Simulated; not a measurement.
# Ni6Y2, revPBE: a self-consistent calculation at fixed positions

Program: an electronic-structure code (development build), plane waves with its own PAW datasets. The cell is a known structure type with other elements put in, at an estimated volume. It was generated, and needn't be a real material.

## Input

Lengths are in Å, energies in eV and positions fractional. Keys for the starting density, mixing and convergence are left out.

```yaml
crystal:
  lattice:
    - [5.620969, 0.0, 0.0]
    - [-2.810484, 4.867903, 0.0]
    - [0.0, 0.0, 4.556278]
  atoms:
    - { symbol: Ni, position: [0.829, 0.658, 0.25] }
    - { symbol: Ni, position: [0.171, 0.829, 0.75] }
    - { symbol: Ni, position: [0.342, 0.171, 0.25] }
    - { symbol: Ni, position: [0.171, 0.342, 0.75] }
    - { symbol: Ni, position: [0.829, 0.171, 0.25] }
    - { symbol: Ni, position: [0.658, 0.829, 0.75] }
    - { symbol: "Y", position: [0.3333, 0.6667, 0.25] }
    - { symbol: "Y", position: [0.6666, 0.3333, 0.75] }
kpoints:
  mp_grid: { grid: [4, 4, 4], shift: [0.0, 0.0, 0.5] }
magnetization:
  spin_polarized: false
scf:
  occupations: { method: fermi_dirac }
  lower_state_search: "off"
hamiltonian:
  pseudopotentials: { kind: paw }
  xc: revpbe
basis:
  ecutwfc: 420
```

## Result

- Free energy: -42767.9586 eV per cell, -5345.9948 eV per atom (its zero depends on the PAW datasets)
- Energy extrapolated to zero smearing: -42767.8366 eV per cell
- Valence electrons: 130
- k-points at the start of the run: 14
- Spin: not polarised

Electrons near each atom are the smooth valence density's integral over a sphere (radii in Å: Ni 1.38, Y 1.40). The spheres may overlap, only waves up to 11 Å⁻¹ are summed, and the values aren't ionic charges.

| Atom | Electrons |
|---|---|
| Ni 1 | 17.46 |
| Ni 2 | 17.46 |
| Ni 3 | 17.46 |
| Ni 4 | 17.46 |
| Ni 5 | 17.46 |
| Ni 6 | 17.46 |
| Y 7 | 9.09 |
| Y 8 | 9.09 |

Long-wave Fourier components of the smooth valence density, as the integral over the cell of the density times exp(-iG·r), in electrons:

| h k l | d, Å | Re | Im |
|---|---|---|---|
| 0 1 0 | 4.868 | 5.02 | 0.00 |
| 1 -1 0 | 4.868 | 5.02 | 0.00 |
| 1 0 0 | 4.868 | 5.02 | 0.00 |
| 0 1 1 | 3.326 | -16.1 | 0.00 |
| 0 1 -1 | 3.326 | 16.1 | 0.00 |
| 1 -1 1 | 3.326 | -16.1 | 0.00 |
| 1 -1 -1 | 3.326 | 16.1 | 0.00 |
| 1 0 1 | 3.326 | 16.1 | 0.00 |
| 1 0 -1 | 3.326 | -16.1 | 0.00 |
| 1 1 0 | 2.811 | -16.4 | 0.00 |
| 1 -2 0 | 2.811 | -16.4 | 0.00 |
| 2 -1 0 | 2.811 | -16.4 | 0.01 |
| 0 2 0 | 2.434 | -40.1 | 0.00 |
| 2 -2 0 | 2.434 | -40.1 | 0.00 |

This state isn't known to be the ground state. Spin polarisation was switched off, and a magnetic state may lie much lower.
